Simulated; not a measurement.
# HoB12, a composed functional: a self-consistent calculation at fixed positions

Program: an electronic-structure code (development build), plane waves with its own PAW datasets. The cell is a known structure type with other elements put in, at an estimated volume. It was generated, and needn't be a real material.

## Input

Lengths are in Å, energies in eV and positions fractional. Keys for the starting density, mixing and convergence are left out.

```yaml
crystal:
  lattice:
    - [0.0, 3.826646, 3.826646]
    - [3.826646, 0.0, 3.826646]
    - [3.826646, 3.826646, 0.0]
  atoms:
    - { symbol: Ho, position: [0.0, 0.0, 0.0] }
    - { symbol: B, position: [0.837, 0.5, 0.5] }
    - { symbol: B, position: [0.837, 0.5, 0.163] }
    - { symbol: B, position: [0.5, 0.837, 0.163] }
    - { symbol: B, position: [0.5, 0.837, 0.5] }
    - { symbol: B, position: [0.163, 0.5, 0.5] }
    - { symbol: B, position: [0.5, 0.163, 0.5] }
    - { symbol: B, position: [0.5, 0.163, 0.837] }
    - { symbol: B, position: [0.163, 0.5, 0.837] }
    - { symbol: B, position: [0.163, 0.837, 0.5] }
    - { symbol: B, position: [0.5, 0.5, 0.837] }
    - { symbol: B, position: [0.5, 0.5, 0.163] }
    - { symbol: B, position: [0.837, 0.163, 0.5] }
kpoints:
  mp_grid: { grid: [4, 4, 4], shift: [0.0, 0.0, 0.0] }
magnetization:
  spin_polarized: false
scf:
  occupations: { method: fermi_dirac }
  lower_state_search: "off"
hamiltonian:
  pseudopotentials: { kind: paw }
  xc: { exchange: rpw86, correlation: lyp }
basis:
  ecutwfc: 420
```

## Result

- Free energy: -13277.4258 eV per cell, -1021.3404 eV per atom (its zero depends on the PAW datasets)
- Energy extrapolated to zero smearing: -13277.1844 eV per cell
- Valence electrons: 57
- k-points at the start of the run: 8
- Spin: not polarised

Electrons near each atom are the smooth valence density's integral over a sphere (radii in Å: Ho 1.40, B 1.15). The spheres may overlap, only waves up to 11 Å⁻¹ are summed, and the values aren't ionic charges.

| Atom | Electrons |
|---|---|
| Ho 1 | 19.02 |
| B 2 | 3.32 |
| B 3 | 3.32 |
| B 4 | 3.32 |
| B 5 | 3.32 |
| B 6 | 3.32 |
| B 7 | 3.32 |
| B 8 | 3.32 |
| B 9 | 3.32 |
| B 10 | 3.32 |
| B 11 | 3.32 |
| B 12 | 3.32 |
| B 13 | 3.32 |

Long-wave Fourier components of the smooth valence density, as its integral over the cell times exp(-iG·r), in electrons:

| h k l | d, Å | Re | Im |
|---|---|---|---|
| 0 0 1 | 4.419 | 10.6 | 0.00 |
| 0 1 0 | 4.419 | 10.6 | 0.00 |
| 1 0 0 | 4.419 | 10.6 | 0.00 |
| 1 1 1 | 4.419 | 10.6 | 0.00 |
| 0 1 1 | 3.827 | 15.2 | 0.00 |
| 1 0 1 | 3.827 | 15.2 | 0.00 |
| 1 1 0 | 3.827 | 15.2 | 0.00 |
| 0 1 -1 | 2.706 | 8.75 | 0.00 |
| 1 0 -1 | 2.706 | 8.75 | 0.00 |
| 1 1 2 | 2.706 | 8.75 | 0.00 |
| 1 2 1 | 2.706 | 8.75 | 0.00 |
| 1 -1 0 | 2.706 | 8.75 | 0.00 |
| 2 1 1 | 2.706 | 8.75 | 0.00 |
| 0 1 2 | 2.308 | 13.5 | 0.00 |

This state isn't known to be the ground state.
